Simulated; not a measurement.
# SiTl2, a composed functional: a self-consistent calculation at fixed positions

Program: an electronic-structure code (development build), plane waves with its own PAW datasets. The cell is a known structure type with other elements put in, at an estimated volume. It was generated, and needn't be a real material.

## Input

Lengths are in Å, energies in eV and positions fractional. Keys for the starting density, mixing and convergence are left out.

```yaml
crystal:
  lattice:
    - [1.847775, 3.200436, 0.0]
    - [-1.847775, 3.200436, 0.0]
    - [0.0, 0.0, 5.986255]
  atoms:
    - { symbol: Si, position: [0.0, 0.0, 0.0] }
    - { symbol: Tl, position: [0.3333, 0.3334, 0.25] }
    - { symbol: Tl, position: [0.3334, 0.3333, 0.75] }
kpoints:
  mp_grid: { grid: [6, 6, 3], shift: [0.0, 0.0, 0.0] }
magnetization:
  spin_polarized: false
scf:
  occupations: { method: fermi_dirac }
  lower_state_search: "off"
hamiltonian:
  pseudopotentials: { kind: paw }
  xc:
    exchange: { pbe: { weight: 1.0, kappa: 1.289, mu: 0.2638 } }
    correlation: pbe
basis:
  ecutwfc: 420
```

## Result

- Free energy: -23708.2315 eV per cell, -7902.7438 eV per atom (its zero depends on the PAW datasets)
- Energy extrapolated to zero smearing: -23708.2126 eV per cell
- Valence electrons: 30
- k-points at the start of the run: 34
- Spin: not polarised

Electrons near each atom are the smooth valence density's integral over a sphere (radii in Å: Si 1.40, Tl 1.40). The spheres may overlap, only waves up to 11 Å⁻¹ are summed, and the values aren't ionic charges.

| Atom | Electrons |
|---|---|
| Si 1 | 3.57 |
| Tl 2 | 11.48 |
| Tl 3 | 11.48 |

Long-wave Fourier components of the smooth valence density, as its integral over the cell times exp(-iG·r), in electrons:

| h k l | d, Å | Re | Im |
|---|---|---|---|
| 0 0 1 | 5.986 | 2.94 | 0.00 |
| 0 1 0 | 3.200 | -6.08 | -12.8 |
| 1 0 0 | 3.200 | -6.08 | -12.8 |
| 1 1 0 | 3.200 | -6.08 | 12.8 |
| 0 0 2 | 2.993 | -12.7 | 0.00 |
| 0 1 1 | 2.822 | 0.91 | 0.03 |
| 0 1 -1 | 2.822 | 0.90 | 0.02 |
| 1 0 1 | 2.822 | 0.90 | 0.02 |
| 1 0 -1 | 2.822 | 0.91 | 0.03 |
| 1 1 1 | 2.822 | 0.90 | -0.02 |
| 1 1 -1 | 2.822 | 0.90 | -0.02 |
| 0 1 2 | 2.186 | 4.62 | 7.71 |
| 0 1 -2 | 2.186 | 4.62 | 7.71 |
| 1 0 2 | 2.186 | 4.62 | 7.71 |

This state isn't known to be the ground state.
